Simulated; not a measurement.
# Ir2Si2Zn, r2SCAN: a self-consistent calculation at fixed positions

Program: an electronic-structure code (development build), plane waves with its own PAW datasets. The cell is a known structure type with other elements put in, then strained and with its atoms displaced. It was generated, and needn't be a real material.

## Input

Lengths are in Å, energies in eV and positions fractional. Keys for the starting density, mixing and convergence are left out.

```yaml
crystal:
  lattice:
    - [-1.2e-05, 3.192609, -0.003984]
    - [3.202817, -1.2e-05, -0.003553]
    - [1.608969, 1.604782, -6.815207]
  atoms:
    - { symbol: Ir, position: [0.365368, 0.42993, 0.248217] }
    - { symbol: Ir, position: [0.623334, 0.654953, 0.750843] }
    - { symbol: Si, position: [0.768734, 0.184195, 0.507294] }
    - { symbol: Si, position: [0.200935, 0.766944, 0.522612] }
    - { symbol: Zn, position: [0.982703, 0.02904, 0.008608] }
kpoints:
  mp_grid: { grid: [6, 6, 3], shift: [0.0, 0.0, 0.5] }
magnetization:
  spin_polarized: false
scf:
  occupations: { method: fermi_dirac, width: 0.0133 }
  lower_state_search: "off"
hamiltonian:
  pseudopotentials: { kind: paw }
  xc: r2scan
basis:
  ecutwfc: 500
```

## Result

- Free energy: -28499.0219 eV per cell, -5699.8044 eV per atom (its zero depends on the PAW datasets)
- Energy extrapolated to zero smearing: -28499.0205 eV per cell
- Valence electrons: 54
- k-points at the start of the run: 56
- Spin: not polarised

Electrons near each atom are the smooth valence density's integral over a sphere (radii in Å: Ir 1.40, Si 1.40, Zn 1.40). The spheres may overlap, only waves up to 11 Å⁻¹ are summed, and the values aren't ionic charges.

| Atom | Electrons |
|---|---|
| Ir 1 | 16.16 |
| Ir 2 | 16.56 |
| Si 3 | 5.17 |
| Si 4 | 5.19 |
| Zn 5 | 11.23 |

Long-wave Fourier components of the smooth valence density, as its integral over the cell times exp(-iG·r), in electrons:

| h k l | d, Å | Re | Im |
|---|---|---|---|
| 0 0 1 | 6.811 | 5.04 | -0.03 |
| 0 0 2 | 3.406 | -10.6 | -1.73 |
| 0 1 1 | 3.119 | -5.51 | 1.47 |
| 0 1 0 | 3.116 | -5.98 | 2.74 |
| 1 0 1 | 3.110 | -6.92 | -0.11 |
| 1 0 0 | 3.107 | -5.06 | 0.51 |
| 0 1 2 | 2.620 | 20.6 | -5.64 |
| 1 0 2 | 2.615 | 19.7 | 0.45 |
| 0 1 -1 | 2.615 | 18.1 | -4.11 |
| 1 0 -1 | 2.609 | 19.7 | 1.59 |
| 0 0 3 | 2.271 | 6.52 | -0.97 |
| 1 -1 0 | 2.261 | 19.5 | 6.19 |
| 1 1 1 | 2.261 | 19.9 | -4.18 |
| 1 1 2 | 2.148 | 6.55 | -1.05 |

This state isn't known to be the ground state.
